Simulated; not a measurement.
# B4Tm2, a composed functional: a self-consistent calculation at fixed positions

Program: an electronic-structure code (development build), plane waves with its own PAW datasets. The cell is disordered. It was generated, and needn't be a real material.

## Input

Lengths are in Å, energies in eV and positions fractional. Keys for the starting density, mixing and convergence are left out.

```yaml
crystal:
  lattice:
    - [4.017568, 0.59645, 0.680582]
    - [-0.403418, 4.820597, -1.495998]
    - [0.654831, -0.336866, 3.979644]
  atoms:
    - { symbol: B, position: [0.145482, 0.166425, 0.386944] }
    - { symbol: B, position: [0.562158, 0.563015, 0.763041] }
    - { symbol: B, position: [0.388335, 0.235209, 0.69598] }
    - { symbol: B, position: [0.825185, 0.941736, 0.314371] }
    - { symbol: Tm, position: [0.786944, 0.275841, 0.027172] }
    - { symbol: Tm, position: [0.129921, 0.671983, 0.535065] }
kpoints:
  mp_grid: { grid: [5, 4, 5], shift: [0.5, 0.0, 0.5] }
magnetization:
  spin_polarized: false
scf:
  occupations: { method: fermi_dirac }
  lower_state_search: "off"
hamiltonian:
  pseudopotentials: { kind: paw }
  xc: { exchange: { pbe: 0.19, rpw86: 0.81 }, correlation: lda }
basis:
  ecutwfc: 420
```

## Result

- Free energy: -26738.2947 eV per cell, -4456.3825 eV per atom (its zero depends on the PAW datasets)
- Energy extrapolated to zero smearing: -26738.0531 eV per cell
- Valence electrons: 58
- k-points at the start of the run: 51
- Spin: not polarised

Electrons near each atom are the smooth valence density's integral over a sphere (radii in Å: B 1.15, Tm 1.40). The spheres may overlap, only waves up to 11 Å⁻¹ are summed, and the values aren't ionic charges.

| Atom | Electrons |
|---|---|
| B 1 | 3.06 |
| B 2 | 2.89 |
| B 3 | 3.12 |
| B 4 | 2.84 |
| Tm 5 | 21.36 |
| Tm 6 | 21.24 |

Long-wave Fourier components of the smooth valence density, as its integral over the cell times exp(-iG·r), in electrons:

| h k l | d, Å | Re | Im |
|---|---|---|---|
| 0 1 0 | 4.627 | -10.8 | -4.52 |
| 1 0 0 | 3.875 | 15.2 | 4.14 |
| 0 1 -1 | 3.590 | 9.39 | -25.3 |
| 0 0 1 | 3.519 | -2.40 | 1.57 |
| 1 1 0 | 3.213 | 19.9 | 9.29 |
| 1 0 1 | 3.199 | -1.83 | 26.0 |
| 1 -1 1 | 3.002 | 0.90 | 4.57 |
| 1 -1 0 | 2.777 | -25.2 | -2.91 |
| 0 2 -1 | 2.441 | -9.15 | 15.9 |
| 0 1 1 | 2.375 | -1.23 | -26.8 |
| 1 1 -1 | 2.374 | 11.8 | -16.4 |
| 1 1 1 | 2.371 | 5.21 | -18.6 |
| 0 2 0 | 2.314 | -20.0 | -7.66 |
| 1 0 -1 | 2.253 | -10.7 | 22.6 |

This state isn't known to be the ground state.
